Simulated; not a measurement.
# As4Nd2Ni4, PBE: a self-consistent calculation at fixed positions

Program: an electronic-structure code (development build), plane waves with its own PAW datasets. The cell is strained, with displaced atoms. It was generated, and needn't be a real material.

## Input

Lengths are in Å, energies in eV and positions fractional. Keys for the starting density, mixing and convergence are left out.

```yaml
crystal:
  lattice:
    - [4.026718, -0.028095, -0.013707]
    - [-0.028095, 4.019848, -0.073146]
    - [-0.033396, -0.17821, 9.76523]
  atoms:
    - { symbol: As, position: [0.712347, 0.264127, 0.498856] }
    - { symbol: As, position: [0.274195, 0.747075, 0.492649] }
    - { symbol: As, position: [0.208414, 0.229484, 0.883101] }
    - { symbol: As, position: [0.745576, 0.768908, 0.130216] }
    - { symbol: Nd, position: [0.260894, 0.246135, 0.229553] }
    - { symbol: Nd, position: [0.744449, 0.750847, 0.746557] }
    - { symbol: Ni, position: [0.784031, 0.226101, 0.988223] }
    - { symbol: Ni, position: [0.226547, 0.719104, 0.010527] }
    - { symbol: Ni, position: [0.226578, 0.222919, 0.637442] }
    - { symbol: Ni, position: [0.679793, 0.742639, 0.381601] }
kpoints:
  mp_grid: { grid: [5, 5, 2], shift: [0.5, 0.5, 0.5] }
magnetization:
  spin_polarized: false
scf:
  occupations: { method: fermi_dirac }
  lower_state_search: "off"
hamiltonian:
  pseudopotentials: { kind: paw }
  xc: pbe
basis:
  ecutwfc: 420
```

## Result

- Free energy: -57448.1632 eV per cell, -5744.8163 eV per atom (its zero depends on the PAW datasets)
- Energy extrapolated to zero smearing: -57447.5541 eV per cell
- Valence electrons: 160
- k-points at the start of the run: 25
- Spin: not polarised

Electrons near each atom are the smooth valence density's integral over a sphere (radii in Å: As 1.40, Nd 1.40, Ni 1.38). The spheres may overlap, only waves up to 11 Å⁻¹ are summed, and the values aren't ionic charges.

| Atom | Electrons |
|---|---|
| As 1 | 14.43 |
| As 2 | 14.76 |
| As 3 | 14.81 |
| As 4 | 14.49 |
| Nd 5 | 11.62 |
| Nd 6 | 11.60 |
| Ni 7 | 18.27 |
| Ni 8 | 18.06 |
| Ni 9 | 17.98 |
| Ni 10 | 18.49 |

Long-wave Fourier components of the smooth valence density, as its integral over the cell times exp(-iG·r), in electrons:

| h k l | d, Å | Re | Im |
|---|---|---|---|
| 0 0 1 | 9.760 | 3.84 | 0.07 |
| 0 0 2 | 4.880 | 36.3 | -1.36 |
| 1 0 0 | 4.026 | -1.53 | -1.27 |
| 0 1 0 | 4.018 | 3.15 | 0.15 |
| 0 1 -1 | 3.764 | -21.6 | -6.10 |
| 1 0 -1 | 3.732 | -2.11 | -10.7 |
| 1 0 1 | 3.713 | 32.0 | 6.71 |
| 0 1 1 | 3.668 | 24.6 | -0.83 |
| 0 0 3 | 3.253 | 10.6 | -3.81 |
| 0 1 -2 | 3.159 | 3.10 | 3.59 |
| 1 0 -2 | 3.117 | 11.6 | 5.86 |
| 1 0 2 | 3.095 | -9.20 | -3.92 |
| 0 1 2 | 3.048 | -7.66 | -0.96 |
| 1 -1 0 | 2.864 | 12.5 | 11.2 |

This state isn't known to be the ground state.
